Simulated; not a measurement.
# Zr2Zn4, PBE: a self-consistent calculation at fixed positions

Program: an electronic-structure code (development build), plane waves with its own PAW datasets. The cell is a known structure type with other elements put in, then strained and with its atoms displaced. It was generated, and needn't be a real material.

## Input

Lengths are in Å, energies in eV and positions fractional. Keys for the starting density, mixing and convergence are left out.

```yaml
crystal:
  lattice:
    - [0.073529, 3.742186, 3.711261]
    - [3.722952, 0.030233, 3.754556]
    - [3.692028, 3.754558, 0.061157]
  atoms:
    - { symbol: Zr, position: [0.977373, 0.999284, 0.993385] }
    - { symbol: Zr, position: [0.265587, 0.236493, 0.276677] }
    - { symbol: Zn, position: [0.631033, 0.582917, 0.693322] }
    - { symbol: Zn, position: [0.183572, 0.632118, 0.543056] }
    - { symbol: Zn, position: [0.602713, 0.655414, 0.055822] }
    - { symbol: Zn, position: [0.59398, 0.138911, 0.575604] }
kpoints:
  mp_grid: { grid: [4, 4, 4], shift: [0.5, 0.0, 0.5] }
magnetization:
  spin_polarized: false
scf:
  occupations: { method: fermi_dirac }
  lower_state_search: "off"
hamiltonian:
  pseudopotentials: { kind: paw }
  xc: pbe
basis:
  ecutwfc: 420
```

## Result

- Free energy: -21643.7119 eV per cell, -3607.2853 eV per atom (its zero depends on the PAW datasets)
- Energy extrapolated to zero smearing: -21643.6164 eV per cell
- Valence electrons: 72
- k-points at the start of the run: 32
- Spin: not polarised

Electrons near each atom are the smooth valence density's integral over a sphere (radii in Å: Zr 1.40, Zn 1.40). The spheres may overlap, only waves up to 11 Å⁻¹ are summed, and the values aren't ionic charges.

| Atom | Electrons |
|---|---|
| Zr 1 | 10.02 |
| Zr 2 | 10.06 |
| Zn 3 | 11.75 |
| Zn 4 | 11.52 |
| Zn 5 | 11.78 |
| Zn 6 | 11.55 |

Long-wave Fourier components of the smooth valence density, as the integral over the cell of the density times exp(-iG·r), in electrons:

| h k l | d, Å | Re | Im |
|---|---|---|---|
| 1 1 1 | 4.338 | 4.27 | -11.0 |
| 0 1 0 | 4.292 | -5.53 | 4.68 |
| 0 0 1 | 4.243 | -5.70 | 5.30 |
| 1 0 0 | 4.224 | -11.6 | 2.68 |
| 1 0 1 | 3.733 | -6.07 | 3.91 |
| 1 1 0 | 3.701 | 4.34 | 0.60 |
| 0 1 1 | 3.669 | -1.61 | 1.58 |
| 1 2 1 | 2.643 | 10.1 | -0.65 |
| 2 1 1 | 2.634 | 7.44 | 12.5 |
| 1 1 2 | 2.632 | 10.0 | 8.04 |
| 0 1 -1 | 2.622 | 8.76 | 9.52 |
| 1 -1 0 | 2.602 | 9.52 | 0.28 |
| 1 0 -1 | 2.570 | 12.0 | 11.0 |
| 2 1 2 | 2.262 | 8.77 | -12.4 |

This state isn't known to be the ground state.
